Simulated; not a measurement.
# Nb2Br8, a composed functional: a self-consistent calculation at fixed positions

Program: an electronic-structure code (development build), plane waves with its own PAW datasets. The cell matches entry 7702079 of the Crystallography Open Database, at 1.041 times its volume per atom.

## Input

Lengths are in Å, energies in eV and positions fractional. Keys for the starting density, mixing and convergence are left out.

```yaml
crystal:
  lattice:
    - [-4.54666326, 3.63909997, 4.74040134]
    - [4.18046809, -3.63909997, 4.74040134]
    - [4.54666326, 3.63909997, -4.74040134]
  atoms:
    - { symbol: Nb, position: [0.2168, 0.0, 0.2168] }
    - { symbol: Nb, position: [0.7832, 0.0, 0.7832] }
    - { symbol: Br, position: [0.2175, 0.2574, 0.0399] }
    - { symbol: Br, position: [0.7825, 0.7426, 0.9601] }
    - { symbol: Br, position: [0.29182, 0.74746, 0.98544] }
    - { symbol: Br, position: [0.23798, 0.25254, 0.54436] }
    - { symbol: Br, position: [0.70818, 0.25254, 0.01456] }
    - { symbol: Br, position: [0.76202, 0.74746, 0.45564] }
    - { symbol: Br, position: [0.6951, 0.2212, 0.5261] }
    - { symbol: Br, position: [0.3049, 0.7788, 0.4739] }
kpoints:
  mp_grid: { grid: [3, 3, 3], shift: [0.5, 0.5, 0.5] }
magnetization:
  spin_polarized: false
scf:
  occupations: { method: methfessel_paxton, width: 0.0983 }
  lower_state_search: "off"
hamiltonian:
  pseudopotentials: { kind: paw }
  xc: { exchange: { b88: 0.17, rpbe: 0.83 }, correlation: pbe }
total_charge: 2
basis:
  ecutwfc: 420
```

## Result

- Free energy: -31460.5701 eV per cell, -3146.0570 eV per atom (its zero depends on the PAW datasets)
- Energy extrapolated to zero smearing: -31460.5683 eV per cell
- Valence electrons: 80
- k-points at the start of the run: 10
- Spin: not polarised

Electrons near each atom are the smooth valence density's integral over a sphere (radii in Å: Nb 1.40, Br 1.40). The spheres may overlap, only waves up to 11 Å⁻¹ are summed, and the values aren't ionic charges.

| Atom | Electrons |
|---|---|
| Nb 1 | 11.02 |
| Nb 2 | 11.02 |
| Br 3 | 6.00 |
| Br 4 | 6.00 |
| Br 5 | 5.95 |
| Br 6 | 5.95 |
| Br 7 | 5.95 |
| Br 8 | 5.95 |
| Br 9 | 5.96 |
| Br 10 | 5.96 |

Long-wave Fourier components of the smooth valence density, as its integral over the cell times exp(-iG·r), in electrons:

| h k l | d, Å | Re | Im |
|---|---|---|---|
| 1 0 -1 | 6.545 | 24.4 | 0.00 |
| 0 1 0 | 6.298 | 22.7 | 0.00 |
| 0 1 -1 | 5.773 | 0.83 | 0.00 |
| 1 0 0 | 5.773 | 0.83 | 0.00 |
| 1 -1 0 | 5.588 | 4.22 | 0.00 |
| 0 0 1 | 5.588 | 4.22 | 0.00 |
| 1 1 -1 | 4.740 | 20.9 | 0.00 |
| 1 -1 -1 | 4.360 | 17.2 | 0.00 |
| 1 1 -2 | 3.660 | 3.08 | 0.00 |
| 2 0 -1 | 3.660 | 3.08 | 0.00 |
| 1 -1 1 | 3.639 | -14.1 | 0.00 |
| 0 2 -1 | 3.571 | 2.18 | 0.00 |
| 1 1 0 | 3.571 | 2.18 | 0.00 |
| 2 -1 -1 | 3.519 | 4.48 | 0.00 |

This state isn't known to be the ground state.
